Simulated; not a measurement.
# Si2Cu2Ca, PBE: a self-consistent calculation at fixed positions

Program: an electronic-structure code (development build), plane waves with its own PAW datasets. The cell is a crystal's, with a point defect. It was generated, and needn't be a real material.

## Input

Lengths are in Å, energies in eV and positions fractional. Keys for the starting density, mixing and convergence are left out.

```yaml
crystal:
  lattice:
    - [0.032203, 4.011746, 0.034535]
    - [4.014048, 0.032203, -0.01175]
    - [2.037668, 1.979234, -4.969822]
  atoms:
    - { symbol: Si, position: [0.415872, 0.384411, 0.206196] }
    - { symbol: Cu, position: [0.593938, 0.609381, 0.794618] }
    - { symbol: Ca, position: [0.974219, 0.996667, 0.00106] }
    - { symbol: Si, position: [0.758008, 0.250083, 0.501462] }
    - { symbol: Cu, position: [0.265958, 0.769866, 0.498523] }
kpoints:
  mp_grid: { grid: [5, 5, 4], shift: [0.5, 0.5, 0.5] }
magnetization:
  spin_polarized: false
scf:
  occupations: { method: fermi_dirac, width: 0.0101 }
  lower_state_search: "off"
hamiltonian:
  pseudopotentials: { kind: paw }
  xc: pbe
basis:
  ecutwfc: 420
```

## Result

- Free energy: -16339.8183 eV per cell, -3267.9637 eV per atom (its zero depends on the PAW datasets)
- Energy extrapolated to zero smearing: -16339.8180 eV per cell
- Valence electrons: 56
- k-points at the start of the run: 50
- Spin: not polarised

Electrons near each atom are the smooth valence density's integral over a sphere (radii in Å: Si 1.40, Cu 1.40, Ca 1.40). The spheres may overlap, only waves up to 11 Å⁻¹ are summed, and the values aren't ionic charges.

| Atom | Electrons |
|---|---|
| Si 1 | 3.82 |
| Cu 2 | 18.98 |
| Ca 3 | 8.57 |
| Si 4 | 3.31 |
| Cu 5 | 18.62 |

Long-wave Fourier components of the smooth valence density, as its integral over the cell times exp(-iG·r), in electrons:

| h k l | d, Å | Re | Im |
|---|---|---|---|
| 0 0 1 | 4.981 | -6.36 | 13.8 |
| 1 0 0 | 3.743 | -9.72 | -5.02 |
| 0 1 1 | 3.731 | -9.77 | -22.0 |
| 0 1 0 | 3.715 | -4.99 | 23.0 |
| 1 0 1 | 3.699 | -5.54 | 6.10 |
| 1 1 1 | 2.860 | 5.61 | 4.21 |
| 1 -1 0 | 2.814 | 5.13 | 1.61 |
| 1 0 -1 | 2.580 | 10.5 | 25.8 |
| 0 1 2 | 2.566 | 10.6 | 0.65 |
| 0 1 -1 | 2.551 | 8.50 | -0.80 |
| 1 0 2 | 2.536 | 9.35 | -23.7 |
| 0 0 2 | 2.490 | 6.81 | 6.97 |
| 1 1 0 | 2.489 | 22.0 | -14.2 |
| 1 1 2 | 2.472 | 21.6 | 10.2 |

This state isn't known to be the ground state.
